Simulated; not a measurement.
# Fe4Na8O8, PBE +U: a self-consistent calculation at fixed positions

Program: an electronic-structure code (development build), plane waves with its own PAW datasets. The cell is a known structure type with other elements put in, at an estimated volume. It was generated, and needn't be a real material.

## Input

Lengths are in Å, energies in eV and positions fractional. Keys for the starting density, mixing and convergence are left out.

```yaml
crystal:
  lattice:
    - [2.80450473, 0.0, -8.23450406]
    - [1.40225286, -5.04214188, 0.0]
    - [2.80450473, 0.0, 8.23450406]
  atoms:
    - { symbol: Fe, position: [0.06095, 0.7562, 0.06095], spin: 4.0 }
    - { symbol: Fe, position: [0.56095, 0.7562, 0.56095], spin: 4.0 }
    - { symbol: Fe, position: [0.18905, 0.2438, 0.68905], spin: 4.0 }
    - { symbol: Fe, position: [0.68905, 0.2438, 0.18905], spin: 4.0 }
    - { symbol: Na, position: [0.2735, 0.2112, 0.1209] }
    - { symbol: Na, position: [0.7735, 0.2112, 0.6209] }
    - { symbol: Na, position: [0.1291, 0.7888, 0.4765] }
    - { symbol: Na, position: [0.6291, 0.7888, 0.9765] }
    - { symbol: Na, position: [0.23925, 0.7042, 0.90865] }
    - { symbol: Na, position: [0.73925, 0.7042, 0.40865] }
    - { symbol: Na, position: [0.34135, 0.2958, 0.51075] }
    - { symbol: Na, position: [0.84135, 0.2958, 0.01075] }
    - { symbol: O, position: [0.4449, 0.0402, 0.035] }
    - { symbol: O, position: [0.9449, 0.0402, 0.535] }
    - { symbol: O, position: [0.215, 0.9598, 0.3051] }
    - { symbol: O, position: [0.715, 0.9598, 0.8051] }
    - { symbol: O, position: [0.43585, 0.441, 0.84365] }
    - { symbol: O, position: [0.93585, 0.441, 0.34365] }
    - { symbol: O, position: [0.40635, 0.559, 0.31415] }
    - { symbol: O, position: [0.90635, 0.559, 0.81415] }
kpoints:
  mp_grid: { grid: [4, 4, 4], shift: [0.5, 0.5, 0.5] }
magnetization:
  spin_polarized: true
scf:
  occupations: { method: gaussian, width: 0.1469 }
hamiltonian:
  pseudopotentials: { kind: paw }
  xc: pbe
  hubbard:
    projectors: all-electron-ortho-atomic
    sites: [{ species: Fe, l: d, u_eff: 2.9 }]
basis:
  ecutwfc: 420
```

## Result

- Free energy: -34351.2084 eV per cell, -1717.5604 eV per atom (its zero depends on the PAW datasets)
- Energy extrapolated to zero smearing: -34351.2084 eV per cell
- Valence electrons: 184
- k-points at the start of the run: 32 (the crystal's symmetry wasn't imposed)
- Spin: collinear
- Total spin moment of the cell: about 0.0 μB

Electrons near each atom are the smooth valence density's integral over a sphere (radii in Å: Fe 1.40, Na 1.40, O 0.95). The spheres may overlap, only waves up to 11 Å⁻¹ are summed, and the values aren't ionic charges. The spin moments are the program's own, from other spheres that don't overlap.

| Atom | Electrons | Spin moment, μB |
|---|---|---|
| Fe 1 | 16.65 | 1.69 |
| Fe 2 | 16.65 | -1.69 |
| Fe 3 | 16.65 | -1.69 |
| Fe 4 | 16.65 | 1.69 |
| Na 5 | 8.55 | 0.00 |
| Na 6 | 8.55 | 0.00 |
| Na 7 | 8.55 | 0.00 |
| Na 8 | 8.55 | 0.00 |
| Na 9 | 8.50 | 0.00 |
| Na 10 | 8.50 | 0.00 |
| Na 11 | 8.50 | 0.00 |
| Na 12 | 8.50 | 0.00 |
| O 13 | 5.74 | 0.00 |
| O 14 | 5.74 | 0.00 |
| O 15 | 5.74 | 0.00 |
| O 16 | 5.74 | 0.00 |
| O 17 | 5.73 | 0.00 |
| O 18 | 5.73 | 0.00 |
| O 19 | 5.73 | 0.00 |
| O 20 | 5.73 | 0.00 |

Long-wave Fourier components of the smooth valence density, as its integral over the cell times exp(-iG·r), in electrons:

| h k l | d, Å | Re | Im |
|---|---|---|---|
| 0 1 0 | 5.042 | 1.69 | 0.00 |
| 1 1 -1 | 4.300 | 2.74 | 33.2 |
| 1 -1 -1 | 4.300 | -2.74 | -33.2 |
| 2 0 -2 | 4.117 | 43.8 | -2.97 |
| 2 -1 -2 | 3.189 | 4.41 | 19.9 |
| 2 1 -2 | 3.189 | 4.41 | 19.9 |
| 1 1 1 | 2.702 | 6.26 | 0.00 |
| 1 0 1 | 2.702 | 6.26 | 0.00 |
| 0 1 2 | 2.567 | -22.3 | 13.0 |
| 2 1 0 | 2.567 | 22.3 | 13.0 |
| 0 0 2 | 2.567 | 22.3 | -13.0 |
| 2 0 0 | 2.567 | -22.3 | -13.0 |
| 0 2 0 | 2.521 | -57.4 | 0.00 |
| 3 1 -3 | 2.411 | -5.67 | 83.3 |

This state isn't known to be the ground state.
